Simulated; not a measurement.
# Li5SMnF2, a composed functional +U: a self-consistent calculation at fixed positions

Program: an electronic-structure code (development build), plane waves with its own PAW datasets. The cell is a known structure type with other elements put in, at an estimated volume. It was generated, and needn't be a real material.

## Input

Lengths are in Å, energies in eV and positions fractional. Keys for the starting density, mixing and convergence are left out.

```yaml
crystal:
  lattice:
    - [4.17540294, 0.0, 0.0]
    - [0.0, 4.17540294, 0.0]
    - [0.0, 0.0, 7.3156053]
  atoms:
    - { symbol: Li, position: [0.0, 0.0, 0.5] }
    - { symbol: S, position: [0.5, 0.5, 0.5] }
    - { symbol: Li, position: [0.0, 0.5, 0.2558] }
    - { symbol: Li, position: [0.5, 0.0, 0.2558] }
    - { symbol: Li, position: [0.0, 0.5, 0.7442] }
    - { symbol: Li, position: [0.5, 0.0, 0.7442] }
    - { symbol: Mn, position: [0.0, 0.0, 0.0] }
    - { symbol: F, position: [0.0, 0.0, 0.2187] }
    - { symbol: F, position: [0.0, 0.0, 0.7813] }
  symmetry: { detect: false, time_reversal: true }
kpoints:
  mp_grid: { grid: [4, 4, 3], shift: [0.0, 0.0, 0.5] }
magnetization:
  spin_polarized: true
scf:
  occupations: { method: fermi_dirac }
  lower_state_search: "off"
hamiltonian:
  pseudopotentials: { kind: paw }
  xc:
    exchange: { pbe: { weight: 1.0, kappa: 1.041, mu: 0.1579 } }
    correlation: { pbe: 1.0 }
  hubbard:
    projectors: all-electron-ortho-atomic
    sites: [{ species: Mn, l: d, u_eff: 6.19 }]
basis:
  ecutwfc: 420
```

## Result

- Free energy: -7392.5557 eV per cell, -821.3951 eV per atom (its zero depends on the PAW datasets)
- Energy extrapolated to zero smearing: -7392.5298 eV per cell
- Valence electrons: 50
- k-points at the start of the run: 26
- Spin: collinear
- Total spin moment of the cell: about 3.0 μB

Electrons near each atom are the smooth valence density's integral over a sphere (radii in Å: Li 1.40, S 1.32, Mn 1.40, F 0.96). The spheres may overlap, only waves up to 11 Å⁻¹ are summed, and the values aren't ionic charges. The spin moments are the program's own, from other spheres that don't overlap.

| Atom | Electrons | Spin moment, μB |
|---|---|---|
| Li 1 | 2.81 | 0.00 |
| S 2 | 5.25 | 0.00 |
| Li 3 | 2.78 | -0.01 |
| Li 4 | 2.78 | -0.01 |
| Li 5 | 2.78 | -0.01 |
| Li 6 | 2.78 | -0.01 |
| Mn 7 | 16.77 | 2.22 |
| F 8 | 6.94 | 0.03 |
| F 9 | 6.94 | 0.03 |

Eigenvalues of the Hubbard occupation matrices (spin up; spin down):

- Mn 7 3d: 0.51 0.98 0.99 0.99 0.99; 0.01 0.05 0.05 0.25 0.95

Long-wave Fourier components of the smooth valence density, as its integral over the cell times exp(-iG·r), in electrons:

| h k l | d, Å | Re | Im |
|---|---|---|---|
| 0 0 1 | 7.316 | 8.51 | 0.00 |
| 0 1 0 | 4.175 | 22.4 | 0.00 |
| 1 0 0 | 4.175 | 22.4 | 0.00 |
| 0 0 2 | 3.658 | -1.38 | 0.00 |
| 0 1 1 | 3.626 | 15.2 | 0.00 |
| 0 1 -1 | 3.626 | 15.2 | 0.00 |
| 1 0 1 | 3.626 | 15.2 | 0.00 |
| 1 0 -1 | 3.626 | 15.2 | 0.00 |
| 1 1 0 | 2.953 | 18.1 | 0.00 |
| 1 -1 0 | 2.953 | 18.1 | 0.00 |
| 0 1 2 | 2.751 | -0.18 | 0.00 |
| 0 1 -2 | 2.751 | -0.18 | 0.00 |
| 1 0 2 | 2.751 | -0.18 | 0.00 |
| 1 0 -2 | 2.751 | -0.18 | 0.00 |

This state isn't known to be the ground state.
